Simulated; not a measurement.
# C2IrCa2Sb3CuHf2, r2SCAN: a self-consistent calculation at fixed positions

Program: an electronic-structure code (development build), plane waves with its own PAW datasets. The cell is a stack of two films. It was generated, and needn't be a real material.

## Input

Lengths are in Å, energies in eV and positions fractional. Keys for the starting density, mixing and convergence are left out.

```yaml
crystal:
  lattice:
    - [3.645079, 0.003343, -0.004908]
    - [0.003343, 3.647329, -0.001073]
    - [-0.020251, -0.004428, 15.068759]
  atoms:
    - { symbol: C, position: [0.020105, 0.786665, 0.203018] }
    - { symbol: C, position: [0.512077, 0.234131, 0.06548] }
    - { symbol: Ir, position: [0.049523, 0.74994, 0.312013] }
    - { symbol: Ca, position: [0.002768, 0.784094, 0.065845] }
    - { symbol: Ca, position: [0.477626, 0.227838, 0.205313] }
    - { symbol: Sb, position: [0.178354, 0.096566, 0.916152] }
    - { symbol: Cu, position: [0.694482, 0.526396, 0.918013] }
    - { symbol: Hf, position: [0.726893, 0.090194, 0.753395] }
    - { symbol: Hf, position: [0.197216, 0.585973, 0.46327] }
    - { symbol: Sb, position: [0.709542, 0.111696, 0.518533] }
    - { symbol: Sb, position: [0.199323, 0.597812, 0.660233] }
kpoints:
  mp_grid: { grid: [5, 5, 2], shift: [0.0, 0.5, 0.5] }
magnetization:
  spin_polarized: false
scf:
  occupations: { method: fermi_dirac }
  lower_state_search: "off"
hamiltonian:
  pseudopotentials: { kind: paw }
  xc: r2scan
basis:
  ecutwfc: 500
```

## Result

- Free energy: -73683.4297 eV per cell, -6698.4936 eV per atom (its zero depends on the PAW datasets)
- Energy extrapolated to zero smearing: -73683.3233 eV per cell
- Valence electrons: 161
- k-points at the start of the run: 25
- Spin: not polarised

Electrons near each atom are the smooth valence density's integral over a sphere (radii in Å: C 1.06, Ir 1.40, Ca 1.40, Sb 1.40, Cu 1.40, Hf 1.40). The spheres may overlap, only waves up to 11 Å⁻¹ are summed, and the values aren't ionic charges.

| Atom | Electrons |
|---|---|
| C 1 | 4.39 |
| C 2 | 3.53 |
| Ir 3 | 16.62 |
| Ca 4 | 9.06 |
| Ca 5 | 8.88 |
| Sb 6 | 13.40 |
| Cu 7 | 18.85 |
| Hf 8 | 23.87 |
| Hf 9 | 24.37 |
| Sb 10 | 13.49 |
| Sb 11 | 13.33 |

Long-wave Fourier components of the smooth valence density, as its integral over the cell times exp(-iG·r), in electrons:

| h k l | d, Å | Re | Im |
|---|---|---|---|
| 0 0 1 | 15.069 | -7.63 | 16.4 |
| 0 0 2 | 7.534 | 7.85 | 18.5 |
| 0 0 3 | 5.023 | -9.38 | 0.74 |
| 0 0 4 | 3.767 | 24.9 | 27.4 |
| 0 1 0 | 3.647 | -4.75 | 7.14 |
| 1 0 0 | 3.645 | 14.4 | 1.70 |
| 0 1 -1 | 3.545 | -9.56 | -19.5 |
| 1 0 -1 | 3.545 | 15.3 | 29.7 |
| 0 1 1 | 3.545 | 27.3 | -3.05 |
| 1 0 1 | 3.541 | -31.0 | 9.22 |
| 1 0 -2 | 3.285 | 3.99 | -20.2 |
| 0 1 -2 | 3.284 | -18.6 | 15.1 |
| 0 1 2 | 3.282 | -27.5 | -2.81 |
| 1 0 2 | 3.278 | -0.32 | -8.27 |

This state isn't known to be the ground state.
